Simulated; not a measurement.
# Ti2Ge3Si, PBEsol: a self-consistent calculation at fixed positions

Program: an electronic-structure code (development build), plane waves with its own PAW datasets. The cell is a crystal's, with a point defect. It was generated, and needn't be a real material.

## Input

Lengths are in Å, energies in eV and positions fractional. Keys for the starting density, mixing and convergence are left out.

```yaml
crystal:
  lattice:
    - [-0.014334, 2.356605, 4.306673]
    - [0.055181, -2.586217, 4.441063]
    - [4.269696, 2.41016, -0.04613]
  atoms:
    - { symbol: Ti, position: [0.020489, 0.980849, 0.96568] }
    - { symbol: Ti, position: [0.195681, 0.34769, 0.49497] }
    - { symbol: Ge, position: [0.672399, 0.352252, 0.708576] }
    - { symbol: Ge, position: [0.306158, 0.72479, 0.346851] }
    - { symbol: Ge, position: [0.609879, 0.934804, 0.857729] }
    - { symbol: Si, position: [0.901785, 0.614617, 0.121286] }
kpoints:
  mp_grid: { grid: [5, 5, 4], shift: [0.5, 0.5, 0.5] }
magnetization:
  spin_polarized: false
scf:
  occupations: { method: fermi_dirac, width: 0.0656 }
  lower_state_search: "off"
hamiltonian:
  pseudopotentials: { kind: paw }
  xc: pbesol
basis:
  ecutwfc: 420
```

## Result

- Free energy: -18331.4430 eV per cell, -3055.2405 eV per atom (its zero depends on the PAW datasets)
- Energy extrapolated to zero smearing: -18331.4223 eV per cell
- Valence electrons: 70
- k-points at the start of the run: 50
- Spin: not polarised

Electrons near each atom are the smooth valence density's integral over a sphere (radii in Å: Ti 1.40, Ge 1.40, Si 1.40). The spheres may overlap, only waves up to 11 Å⁻¹ are summed, and the values aren't ionic charges.

| Atom | Electrons |
|---|---|
| Ti 1 | 11.24 |
| Ti 2 | 11.10 |
| Ge 3 | 13.19 |
| Ge 4 | 13.19 |
| Ge 5 | 13.39 |
| Si 6 | 3.51 |

Long-wave Fourier components of the smooth valence density, as its integral over the cell times exp(-iG·r), in electrons:

| h k l | d, Å | Re | Im |
|---|---|---|---|
| 1 1 0 | 4.369 | 9.75 | 1.89 |
| 0 0 1 | 4.303 | -0.98 | 10.8 |
| 0 1 0 | 3.964 | 4.00 | 1.64 |
| 0 1 -1 | 3.872 | 7.17 | 1.93 |
| 1 0 0 | 3.807 | -4.29 | -1.86 |
| 1 0 1 | 3.748 | -17.6 | 7.79 |
| 1 1 1 | 3.079 | -2.33 | -2.01 |
| 1 1 -1 | 3.053 | 1.77 | 4.52 |
| 1 2 0 | 2.477 | -3.16 | 5.68 |
| 1 -1 1 | 2.468 | 10.1 | -1.66 |
| 1 2 -1 | 2.447 | -15.8 | 4.40 |
| 0 1 1 | 2.436 | 26.8 | 8.82 |
| 1 0 -1 | 2.392 | 20.2 | 16.3 |
| 0 1 -2 | 2.372 | 19.0 | -13.1 |

This state isn't known to be the ground state.
